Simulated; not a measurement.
# KRh2P2, r2SCAN: a self-consistent calculation at fixed positions

Program: an electronic-structure code (development build), plane waves with its own PAW datasets. The cell is a slab in vacuum. It was generated, and needn't be a real material.

## Input

Lengths are in Å, energies in eV and positions fractional. Keys for the starting density, mixing and convergence are left out.

```yaml
crystal:
  lattice:
    - [5.547752, 0.0, 0.0]
    - [0.041616, 7.073744, 0.0]
    - [0.0, 0.0, 12.079626]
  atoms:
    - { symbol: K, position: [0.777733, 0.132616, 0.090369] }
    - { symbol: Rh, position: [0.9837, 0.58971, 0.100302] }
    - { symbol: Rh, position: [0.536426, 0.579925, 0.119645] }
    - { symbol: P, position: [0.258268, 0.315195, 0.064685] }
    - { symbol: P, position: [0.287698, 0.837185, 0.171573] }
kpoints:
  mp_grid: { grid: [3, 3, 1], shift: [0.5, 0.5, 0.0] }
magnetization:
  spin_polarized: false
scf:
  occupations: { method: methfessel_paxton, width: 0.0479 }
  lower_state_search: "off"
hamiltonian:
  pseudopotentials: { kind: paw }
  xc: r2scan
basis:
  ecutwfc: 500
```

## Result

- Free energy: -15887.1507 eV per cell, -3177.4301 eV per atom (its zero depends on the PAW datasets)
- Energy extrapolated to zero smearing: -15887.1494 eV per cell
- Valence electrons: 53
- k-points at the start of the run: 5
- Spin: not polarised

Electrons near each atom are the smooth valence density's integral over a sphere (radii in Å: K 1.40, Rh 1.40, P 1.39). The spheres may overlap, only waves up to 11 Å⁻¹ are summed, and the values aren't ionic charges.

| Atom | Electrons |
|---|---|
| K 1 | 7.84 |
| Rh 2 | 15.97 |
| Rh 3 | 16.05 |
| P 4 | 4.17 |
| P 5 | 4.15 |

Long-wave Fourier components of the smooth valence density, as its integral over the cell times exp(-iG·r), in electrons:

| h k l | d, Å | Re | Im |
|---|---|---|---|
| 0 0 1 | 12.080 | 39.0 | -31.5 |
| 0 1 0 | 7.074 | -21.1 | 9.80 |
| 0 1 1 | 6.104 | -7.99 | 18.1 |
| 0 1 -1 | 6.104 | -24.4 | -7.22 |
| 0 0 2 | 6.040 | 9.26 | -42.0 |
| 1 0 0 | 5.548 | 0.48 | 4.49 |
| 1 0 1 | 5.041 | 4.16 | 5.69 |
| 1 0 -1 | 5.041 | -0.62 | 3.18 |
| 0 1 2 | 4.593 | 4.92 | 15.5 |
| 0 1 -2 | 4.593 | -13.4 | -21.4 |
| 1 1 0 | 4.378 | 2.81 | -0.37 |
| 1 -1 0 | 4.353 | -1.61 | 0.61 |
| 1 1 1 | 4.116 | -1.22 | -1.99 |
| 1 1 -1 | 4.116 | 2.72 | 4.62 |

This state isn't known to be the ground state.
